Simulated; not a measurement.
# CsPbCl3, LDA with spin-orbit coupling: a self-consistent calculation at fixed positions

Program: an electronic-structure code (development build), plane waves with its own PAW datasets. The cell matches entry 1542142 of the Crystallography Open Database, at 0.980 times its volume per atom.

## Input

Lengths are in Å, energies in eV and positions fractional. Keys for the starting density, mixing and convergence are left out.

```yaml
crystal:
  lattice:
    - [5.5676425, 0.0, 0.0]
    - [0.0, 5.5676425, 0.0]
    - [0.0, 0.0, 5.5676425]
  atoms:
    - { symbol: Cs, position: [0.0, 0.0, 0.0] }
    - { symbol: Pb, position: [0.5, 0.5, 0.5] }
    - { symbol: Cl, position: [0.5, 0.5, 0.0] }
    - { symbol: Cl, position: [0.0, 0.5, 0.5] }
    - { symbol: Cl, position: [0.5, 0.0, 0.5] }
kpoints:
  mp_grid: { grid: [3, 3, 3], shift: [0.5, 0.5, 0.5] }
magnetization:
  noncollinear: true
  spin_orbit: true
scf:
  occupations: { method: fermi_dirac }
hamiltonian:
  pseudopotentials: { kind: paw_fr }
  xc: lda
basis:
  ecutwfc: 420
```

## Result

- Free energy: -20287.3529 eV per cell, -4057.4706 eV per atom (its zero depends on the PAW datasets)
- Energy extrapolated to zero smearing: -20287.3501 eV per cell
- Valence electrons: 44
- k-points at the start of the run: 4
- Spin: spinor wavefunctions, with every site's spin moment under 0.01 μB

Electrons near each atom are the smooth valence density's integral over a sphere (radii in Å: Cs 1.40, Pb 1.40, Cl 1.28). The spheres may overlap, only waves up to 11 Å⁻¹ are summed, and the values aren't ionic charges.

| Atom | Electrons |
|---|---|
| Cs 1 | 6.65 |
| Pb 2 | 11.91 |
| Cl 3 | 6.17 |
| Cl 4 | 6.17 |
| Cl 5 | 6.17 |

Long-wave Fourier components of the smooth valence density, as its integral over the cell times exp(-iG·r), in electrons:

| h k l | d, Å | Re | Im |
|---|---|---|---|
| 0 0 1 | 5.568 | -10.8 | 0.00 |
| 0 1 0 | 5.568 | -10.8 | 0.00 |
| 1 0 0 | 5.568 | -10.8 | 0.00 |
| 0 1 1 | 3.937 | 9.10 | 0.00 |
| 0 1 -1 | 3.937 | 9.10 | 0.00 |
| 1 0 1 | 3.937 | 9.10 | 0.00 |
| 1 0 -1 | 3.937 | 9.10 | 0.00 |
| 1 1 0 | 3.937 | 9.10 | 0.00 |
| 1 -1 0 | 3.937 | 9.10 | 0.00 |
| 1 1 1 | 3.215 | 7.00 | 0.00 |
| 1 1 -1 | 3.215 | 7.00 | 0.00 |
| 1 -1 1 | 3.215 | 7.00 | 0.00 |
| 1 -1 -1 | 3.215 | 7.00 | 0.00 |
| 0 0 2 | 2.784 | 18.8 | 0.00 |

This state isn't known to be the ground state.
